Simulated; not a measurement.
# Au2Ge4La2, PBE: a self-consistent calculation at fixed positions

Program: an electronic-structure code (development build), plane waves with its own PAW datasets. The cell is a known structure type with other elements put in, at an estimated volume. It was generated, and needn't be a real material.

## Input

Lengths are in Å, energies in eV and positions fractional. Keys for the starting density, mixing and convergence are left out.

```yaml
crystal:
  lattice:
    - [4.120727, 0.0, 0.0]
    - [0.0, 4.120727, 0.0]
    - [0.0, 0.0, 9.690582]
  atoms:
    - { symbol: Au, position: [0.75, 0.25, 0.0] }
    - { symbol: Au, position: [0.25, 0.75, 0.0] }
    - { symbol: Ge, position: [0.25, 0.25, 0.1694] }
    - { symbol: Ge, position: [0.75, 0.75, 0.8306] }
    - { symbol: La, position: [0.25, 0.25, 0.75315] }
    - { symbol: La, position: [0.75, 0.75, 0.24685] }
    - { symbol: Ge, position: [0.75, 0.25, 0.5] }
    - { symbol: Ge, position: [0.25, 0.75, 0.5] }
kpoints:
  mp_grid: { grid: [5, 5, 2], shift: [0.0, 0.0, 0.0] }
magnetization:
  spin_polarized: false
scf:
  occupations: { method: fermi_dirac }
  lower_state_search: "off"
hamiltonian:
  pseudopotentials: { kind: paw }
  xc: pbe
basis:
  ecutwfc: 420
```

## Result

- Free energy: -55981.8297 eV per cell, -6997.7287 eV per atom (its zero depends on the PAW datasets)
- Energy extrapolated to zero smearing: -55981.7658 eV per cell
- Valence electrons: 116
- k-points at the start of the run: 12
- Spin: not polarised

Electrons near each atom are the smooth valence density's integral over a sphere (radii in Å: Au 1.40, Ge 1.40, La 1.40). The spheres may overlap, only waves up to 11 Å⁻¹ are summed, and the values aren't ionic charges.

| Atom | Electrons |
|---|---|
| Au 1 | 18.14 |
| Au 2 | 18.14 |
| Ge 3 | 13.14 |
| Ge 4 | 13.14 |
| La 5 | 8.38 |
| La 6 | 8.38 |
| Ge 7 | 12.72 |
| Ge 8 | 12.72 |

Long-wave Fourier components of the smooth valence density, as its integral over the cell times exp(-iG·r), in electrons:

| h k l | d, Å | Re | Im |
|---|---|---|---|
| 0 0 1 | 9.691 | 22.7 | 0.00 |
| 0 0 2 | 4.845 | 27.9 | 0.00 |
| 0 1 1 | 3.792 | -7.80 | 0.00 |
| 0 1 -1 | 3.792 | 7.80 | 0.00 |
| 1 0 1 | 3.792 | -7.80 | 0.00 |
| 1 0 -1 | 3.792 | 7.80 | 0.00 |
| 0 0 3 | 3.230 | -15.9 | 0.00 |
| 0 1 2 | 3.139 | -16.4 | 0.00 |
| 0 1 -2 | 3.139 | 16.4 | 0.00 |
| 1 0 2 | 3.139 | -16.4 | 0.00 |
| 1 0 -2 | 3.139 | 16.4 | 0.00 |
| 1 1 0 | 2.914 | 15.3 | 0.00 |
| 1 -1 0 | 2.914 | -15.3 | 0.00 |
| 1 1 1 | 2.790 | -5.70 | 0.00 |

This state isn't known to be the ground state.
